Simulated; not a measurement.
# Ga8Se8, PBE: a self-consistent calculation at fixed positions

Program: an electronic-structure code (development build), plane waves with its own PAW datasets. The cell is strained, with displaced atoms. It was generated, and needn't be a real material.

## Input

Lengths are in Å, energies in eV and positions fractional. Keys for the starting density, mixing and convergence are left out.

```yaml
crystal:
  lattice:
    - [3.731009, -0.107848, -0.020543]
    - [-1.958904, 3.289351, -0.014318]
    - [-0.175009, -0.241887, 30.798596]
  atoms:
    - { symbol: Ga, position: [0.020081, 0.02485, 0.040732] }
    - { symbol: Ga, position: [0.004315, 0.006913, 0.53955] }
    - { symbol: Se, position: [0.646326, 0.305751, 0.927578] }
    - { symbol: Se, position: [0.341121, 0.665562, 0.426552] }
    - { symbol: Ga, position: [0.325727, 0.674909, 0.211452] }
    - { symbol: Ga, position: [0.694991, 0.34316, 0.71368] }
    - { symbol: Ga, position: [0.325115, 0.680654, 0.288223] }
    - { symbol: Ga, position: [0.667736, 0.325222, 0.787713] }
    - { symbol: Ga, position: [0.000301, 0.993698, 0.962611] }
    - { symbol: Ga, position: [0.999604, 0.003384, 0.463574] }
    - { symbol: Se, position: [0.002741, 0.991377, 0.180228] }
    - { symbol: Se, position: [0.990658, 0.997378, 0.677022] }
    - { symbol: Se, position: [0.022507, 0.025299, 0.328389] }
    - { symbol: Se, position: [0.010632, 0.011342, 0.825834] }
    - { symbol: Se, position: [0.670232, 0.345021, 0.074168] }
    - { symbol: Se, position: [0.319606, 0.653869, 0.57513] }
kpoints:
  mp_grid: { grid: [6, 6, 1], shift: [0.5, 0.0, 0.0] }
magnetization:
  spin_polarized: false
scf:
  occupations: { method: fermi_dirac }
  lower_state_search: "off"
hamiltonian:
  pseudopotentials: { kind: paw }
  xc: pbe
basis:
  ecutwfc: 420
```

## Result

- Free energy: -74024.7670 eV per cell, -4626.5479 eV per atom (its zero depends on the PAW datasets)
- Energy extrapolated to zero smearing: -74024.7650 eV per cell
- Valence electrons: 232
- k-points at the start of the run: 18
- Spin: not polarised

Electrons near each atom are the smooth valence density's integral over a sphere (radii in Å: Ga 1.40, Se 1.40). The spheres may overlap, only waves up to 11 Å⁻¹ are summed, and the values aren't ionic charges.

| Atom | Electrons |
|---|---|
| Ga 1 | 12.32 |
| Ga 2 | 12.26 |
| Se 3 | 15.16 |
| Se 4 | 15.13 |
| Ga 5 | 12.37 |
| Ga 6 | 12.28 |
| Ga 7 | 12.15 |
| Ga 8 | 12.25 |
| Ga 9 | 12.27 |
| Ga 10 | 12.25 |
| Se 11 | 15.22 |
| Se 12 | 15.12 |
| Se 13 | 15.07 |
| Se 14 | 15.11 |
| Se 15 | 15.20 |
| Se 16 | 15.15 |

Long-wave Fourier components of the smooth valence density, as its integral over the cell times exp(-iG·r), in electrons:

| h k l | d, Å | Re | Im |
|---|---|---|---|
| 0 0 1 | 30.794 | -0.34 | 0.01 |
| 0 0 2 | 15.397 | 0.06 | 0.21 |
| 0 0 3 | 10.265 | 0.25 | -0.29 |
| 0 0 4 | 7.699 | 21.5 | 0.25 |
| 0 0 5 | 6.159 | 1.91 | 0.56 |
| 0 0 6 | 5.132 | -1.36 | -4.09 |
| 0 0 7 | 4.399 | -4.27 | -0.77 |
| 0 0 8 | 3.849 | -110 | 9.07 |
| 0 0 9 | 3.422 | -0.58 | 1.54 |
| 1 -1 0 | 3.312 | 39.7 | 0.07 |
| 1 -1 -1 | 3.294 | -29.6 | -37.1 |
| 1 -1 1 | 3.292 | 28.2 | -37.6 |
| 1 -1 -2 | 3.240 | 13.0 | 0.54 |
| 1 -1 2 | 3.236 | 12.0 | 0.89 |

This state isn't known to be the ground state.
